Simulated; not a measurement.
# Cu2Br4Ga2, r2SCAN: a self-consistent calculation at fixed positions

Program: an electronic-structure code (development build), plane waves with its own PAW datasets. The cell is a known structure type with other elements put in, at an estimated volume. It was generated, and needn't be a real material.

## Input

Lengths are in Å, energies in eV and positions fractional. Keys for the starting density, mixing and convergence are left out.

```yaml
crystal:
  lattice:
    - [0.0, 5.880077, 0.0]
    - [5.880077, 0.0, 0.0]
    - [2.940038, 2.940038, -5.841818]
  atoms:
    - { symbol: Cu, position: [0.0, 0.0, 0.0] }
    - { symbol: Cu, position: [0.75, 0.25, 0.5] }
    - { symbol: Br, position: [0.375, 0.375, 0.75] }
    - { symbol: Br, position: [0.625, 0.125, 0.25] }
    - { symbol: Br, position: [0.875, 0.875, 0.75] }
    - { symbol: Br, position: [0.125, 0.625, 0.25] }
    - { symbol: Ga, position: [0.5, 0.5, 0.0] }
    - { symbol: Ga, position: [0.25, 0.75, 0.5] }
kpoints:
  mp_grid: { grid: [4, 4, 3], shift: [0.5, 0.5, 0.5] }
magnetization:
  spin_polarized: false
scf:
  occupations: { method: fermi_dirac, width: 0.0782 }
  lower_state_search: "off"
hamiltonian:
  pseudopotentials: { kind: paw }
  xc: r2scan
basis:
  ecutwfc: 500
```

## Result

- Free energy: -32014.0037 eV per cell, -4001.7505 eV per atom (its zero depends on the PAW datasets)
- Energy extrapolated to zero smearing: -32014.0035 eV per cell
- Valence electrons: 92
- k-points at the start of the run: 16
- Spin: not polarised

Electrons near each atom are the smooth valence density's integral over a sphere (radii in Å: Cu 1.40, Br 1.40, Ga 1.40). The spheres may overlap, only waves up to 11 Å⁻¹ are summed, and the values aren't ionic charges.

| Atom | Electrons |
|---|---|
| Cu 1 | 18.28 |
| Cu 2 | 18.28 |
| Br 3 | 6.31 |
| Br 4 | 6.31 |
| Br 5 | 6.31 |
| Br 6 | 6.31 |
| Ga 7 | 12.02 |
| Ga 8 | 12.02 |

Long-wave Fourier components of the smooth valence density, as its integral over the cell times exp(-iG·r), in electrons:

| h k l | d, Å | Re | Im |
|---|---|---|---|
| 0 1 0 | 5.252 | 5.96 | -5.96 |
| 1 0 0 | 5.252 | 5.96 | 5.96 |
| 0 1 1 | 5.252 | 5.96 | 5.96 |
| 1 0 1 | 5.252 | 5.96 | -5.96 |
| 1 1 0 | 3.388 | 49.9 | 14.0 |
| 1 -1 1 | 3.388 | 49.9 | 14.0 |
| 1 -1 -1 | 3.388 | 49.9 | -14.0 |
| 1 1 2 | 3.388 | 49.9 | -14.0 |
| 0 1 -1 | 3.247 | 5.56 | 5.56 |
| 1 0 -1 | 3.247 | 5.56 | -5.56 |
| 0 1 2 | 3.247 | 5.56 | -5.56 |
| 1 0 2 | 3.247 | 5.56 | 5.56 |
| 0 2 1 | 2.940 | 36.0 | 0.00 |
| 2 0 1 | 2.940 | 36.0 | 0.00 |

This state isn't known to be the ground state.
